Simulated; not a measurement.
# Cr4S8Hg2, a composed functional: a self-consistent calculation at fixed positions

Program: an electronic-structure code (development build), plane waves with its own PAW datasets. The cell is a known structure type with other elements put in, then strained and with its atoms displaced. It was generated, and needn't be a real material.

## Input

Lengths are in Å, energies in eV and positions fractional. Keys for the starting density, mixing and convergence are left out.

```yaml
crystal:
  lattice:
    - [0.212163, 5.146748, 5.045127]
    - [5.401998, 0.083218, 5.174072]
    - [5.385568, 5.259263, 0.099648]
  atoms:
    - { symbol: Cr, position: [0.626195, 0.583717, 0.642303] }
    - { symbol: Cr, position: [0.110744, 0.605648, 0.657877] }
    - { symbol: Cr, position: [0.616848, 0.63433, 0.158053] }
    - { symbol: Cr, position: [0.616379, 0.119698, 0.648779] }
    - { symbol: S, position: [0.328706, 0.407209, 0.416928] }
    - { symbol: S, position: [0.392217, 0.885147, 0.838138] }
    - { symbol: S, position: [0.402294, 0.345333, 0.888136] }
    - { symbol: S, position: [0.892471, 0.398838, 0.88797] }
    - { symbol: S, position: [0.863967, 0.388526, 0.344156] }
    - { symbol: S, position: [0.864881, 0.843485, 0.870229] }
    - { symbol: S, position: [0.387533, 0.847019, 0.388091] }
    - { symbol: S, position: [0.884555, 0.844308, 0.392141] }
    - { symbol: Hg, position: [0.995497, 0.013041, 0.97773] }
    - { symbol: Hg, position: [0.298934, 0.216154, 0.243304] }
kpoints:
  mp_grid: { grid: [3, 3, 3], shift: [0.0, 0.5, 0.5] }
magnetization:
  spin_polarized: false
scf:
  occupations: { method: fermi_dirac, width: 0.1118 }
  lower_state_search: "off"
hamiltonian:
  pseudopotentials: { kind: paw }
  xc: { exchange: pbe, correlation: pbe }
basis:
  ecutwfc: 420
```

## Result

- Free energy: -48353.3359 eV per cell, -3453.8097 eV per atom (its zero depends on the PAW datasets)
- Energy extrapolated to zero smearing: -48352.8444 eV per cell
- Valence electrons: 144
- k-points at the start of the run: 14
- Spin: not polarised

Electrons near each atom are the smooth valence density's integral over a sphere (radii in Å: Cr 1.40, S 1.32, Hg 1.40). The spheres may overlap, only waves up to 11 Å⁻¹ are summed, and the values aren't ionic charges.

| Atom | Electrons |
|---|---|
| Cr 1 | 13.01 |
| Cr 2 | 13.47 |
| Cr 3 | 13.32 |
| Cr 4 | 13.09 |
| S 5 | 5.31 |
| S 6 | 5.40 |
| S 7 | 5.67 |
| S 8 | 5.48 |
| S 9 | 5.35 |
| S 10 | 5.43 |
| S 11 | 5.53 |
| S 12 | 5.24 |
| Hg 13 | 18.83 |
| Hg 14 | 19.05 |

Long-wave Fourier components of the smooth valence density, as its integral over the cell times exp(-iG·r), in electrons:

| h k l | d, Å | Re | Im |
|---|---|---|---|
| 1 1 1 | 6.114 | -5.61 | 2.27 |
| 0 1 0 | 5.990 | -1.15 | -1.21 |
| 0 0 1 | 5.961 | 1.73 | 5.91 |
| 1 0 0 | 5.793 | -5.32 | 1.65 |
| 0 1 1 | 5.281 | 5.88 | -4.09 |
| 1 0 1 | 5.159 | 2.01 | 7.28 |
| 1 1 0 | 5.056 | -4.39 | 0.81 |
| 1 1 2 | 3.762 | 29.0 | 4.62 |
| 1 2 1 | 3.736 | 30.1 | -0.87 |
| 0 1 -1 | 3.623 | 26.9 | -0.80 |
| 1 -1 0 | 3.623 | 25.4 | -7.53 |
| 2 1 1 | 3.598 | 27.1 | -12.4 |
| 1 0 -1 | 3.574 | 27.4 | -5.48 |
| 1 2 2 | 3.237 | 27.9 | -26.5 |

This state isn't known to be the ground state.
